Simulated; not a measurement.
# Ba2Ti2O6, r2SCAN +U: a self-consistent calculation at fixed positions

Program: an electronic-structure code (development build), plane waves with its own PAW datasets. The cell matches entry 9014645 of the Crystallography Open Database, at 1.028 times its volume per atom.

## Input

Lengths are in Å, energies in eV and positions fractional. Keys for the starting density, mixing and convergence are left out.

```yaml
crystal:
  lattice:
    - [-4.02281896, 0.0, 0.0]
    - [0.0, -2.86346383, 2.87179108]
    - [0.0, 5.72692767, 5.74358217]
  atoms:
    - { symbol: Ba, position: [0.0, 0.0, 0.0] }
    - { symbol: Ba, position: [0.0, 0.0, 0.5] }
    - { symbol: Ti, position: [0.5, 0.5124, 0.2562] }
    - { symbol: Ti, position: [0.5, 0.5124, 0.7562] }
    - { symbol: O, position: [0.0, 0.4874, 0.2437] }
    - { symbol: O, position: [0.0, 0.4874, 0.7437] }
    - { symbol: O, position: [0.5, 0.99184, 0.25262] }
    - { symbol: O, position: [0.5, 0.99184, 0.75262] }
    - { symbol: O, position: [0.5, 0.50524, 0.49592] }
    - { symbol: O, position: [0.5, 0.50524, 0.99592] }
kpoints:
  mp_grid: { grid: [5, 5, 3], shift: [0.0, 0.0, 0.5] }
magnetization:
  spin_polarized: true
scf:
  occupations: { method: fermi_dirac }
hamiltonian:
  pseudopotentials: { kind: paw }
  xc: r2scan
  hubbard:
    projectors: all-electron-ortho-atomic
    sites: [{ species: Ti, l: d, u: 7.53, j: 0.88 }]
basis:
  ecutwfc: 500
```

## Result

- Free energy: -20356.6203 eV per cell, -2035.6620 eV per atom (its zero depends on the PAW datasets)
- Energy extrapolated to zero smearing: -20356.6203 eV per cell
- Valence electrons: 80
- k-points at the start of the run: 24
- Spin: collinear, with every site's spin moment under 0.01 μB

Electrons near each atom are the smooth valence density's integral over a sphere (radii in Å: Ba 1.40, Ti 1.40, O 0.95). The spheres may overlap, only waves up to 11 Å⁻¹ are summed, and the values aren't ionic charges.

| Atom | Electrons |
|---|---|
| Ba 1 | 7.42 |
| Ba 2 | 7.42 |
| Ti 3 | 11.35 |
| Ti 4 | 11.35 |
| O 5 | 5.76 |
| O 6 | 5.76 |
| O 7 | 5.76 |
| O 8 | 5.76 |
| O 9 | 5.76 |
| O 10 | 5.76 |

Long-wave Fourier components of the smooth valence density, as its integral over the cell times exp(-iG·r), in electrons:

| h k l | d, Å | Re | Im |
|---|---|---|---|
| 0 0 2 | 4.055 | -16.8 | 1.41 |
| 0 1 0 | 4.055 | -16.8 | 1.41 |
| 1 0 0 | 4.023 | -16.8 | 0.00 |
| 0 1 2 | 2.872 | 10.6 | -1.09 |
| 0 1 -2 | 2.864 | 10.9 | 0.00 |
| 1 0 2 | 2.856 | 10.8 | -2.53 |
| 1 0 -2 | 2.856 | 10.8 | 2.53 |
| 1 1 0 | 2.856 | 10.8 | -2.53 |
| 1 -1 0 | 2.856 | 10.8 | 2.53 |
| 1 1 2 | 2.337 | 14.8 | 3.25 |
| 1 -1 -2 | 2.337 | 14.8 | -3.25 |
| 1 1 -2 | 2.333 | 14.7 | 0.00 |
| 1 -1 2 | 2.333 | 14.7 | 0.00 |
| 0 0 4 | 2.028 | 30.1 | -0.24 |

This state isn't known to be the ground state.
